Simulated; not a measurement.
# Cu2Be4, r2SCAN: a self-consistent calculation at fixed positions

Program: an electronic-structure code (development build), plane waves with its own PAW datasets. The cell is disordered. It was generated, and needn't be a real material.

## Input

Lengths are in Å, energies in eV and positions fractional. Keys for the starting density, mixing and convergence are left out.

```yaml
crystal:
  lattice:
    - [3.930674, 0.833108, 0.140522]
    - [-0.243471, 4.538888, 0.00892]
    - [0.289524, 0.291795, 3.196615]
  atoms:
    - { symbol: Cu, position: [0.333732, 0.90816, 0.050947] }
    - { symbol: Cu, position: [0.898216, 0.662132, 0.519601] }
    - { symbol: Be, position: [0.402082, 0.225342, 0.499457] }
    - { symbol: Be, position: [0.932798, 0.139763, 0.518149] }
    - { symbol: Be, position: [0.729634, 0.344741, 0.028351] }
    - { symbol: Be, position: [0.23494, 0.451015, 0.997255] }
kpoints:
  mp_grid: { grid: [5, 4, 6], shift: [0.5, 0.0, 0.5] }
magnetization:
  spin_polarized: false
scf:
  occupations: { method: fermi_dirac }
  lower_state_search: "off"
hamiltonian:
  pseudopotentials: { kind: paw }
  xc: r2scan
basis:
  ecutwfc: 500
```

## Result

- Free energy: -13632.9112 eV per cell, -2272.1519 eV per atom (its zero depends on the PAW datasets)
- Energy extrapolated to zero smearing: -13632.8812 eV per cell
- Valence electrons: 46
- k-points at the start of the run: 60
- Spin: not polarised

Electrons near each atom are the smooth valence density's integral over a sphere (radii in Å: Cu 1.40, Be 1.31). The spheres may overlap, only waves up to 11 Å⁻¹ are summed, and the values aren't ionic charges.

| Atom | Electrons |
|---|---|
| Cu 1 | 18.77 |
| Cu 2 | 18.81 |
| Be 3 | 2.61 |
| Be 4 | 2.50 |
| Be 5 | 2.50 |
| Be 6 | 2.57 |

Long-wave Fourier components of the smooth valence density, as the integral over the cell of the density times exp(-iG·r), in electrons:

| h k l | d, Å | Re | Im |
|---|---|---|---|
| 0 1 0 | 4.481 | 4.34 | 19.8 |
| 1 0 0 | 3.938 | 4.90 | -4.52 |
| 1 1 0 | 3.196 | -12.6 | -8.83 |
| 0 0 1 | 3.183 | -0.67 | -2.99 |
| 1 -1 0 | 2.767 | -11.2 | -20.2 |
| 0 1 1 | 2.682 | 17.9 | -8.66 |
| 1 0 1 | 2.650 | -22.2 | -15.7 |
| 0 1 -1 | 2.517 | 15.9 | 0.21 |
| 1 1 1 | 2.451 | 8.09 | -18.9 |
| 1 0 -1 | 2.332 | -11.8 | -21.2 |
| 0 2 0 | 2.240 | -0.71 | 0.34 |
| 1 -1 1 | 2.142 | -11.5 | 10.2 |
| 1 1 -1 | 2.100 | 15.6 | -13.8 |
| 1 2 0 | 2.081 | 8.92 | -21.1 |

This state isn't known to be the ground state.
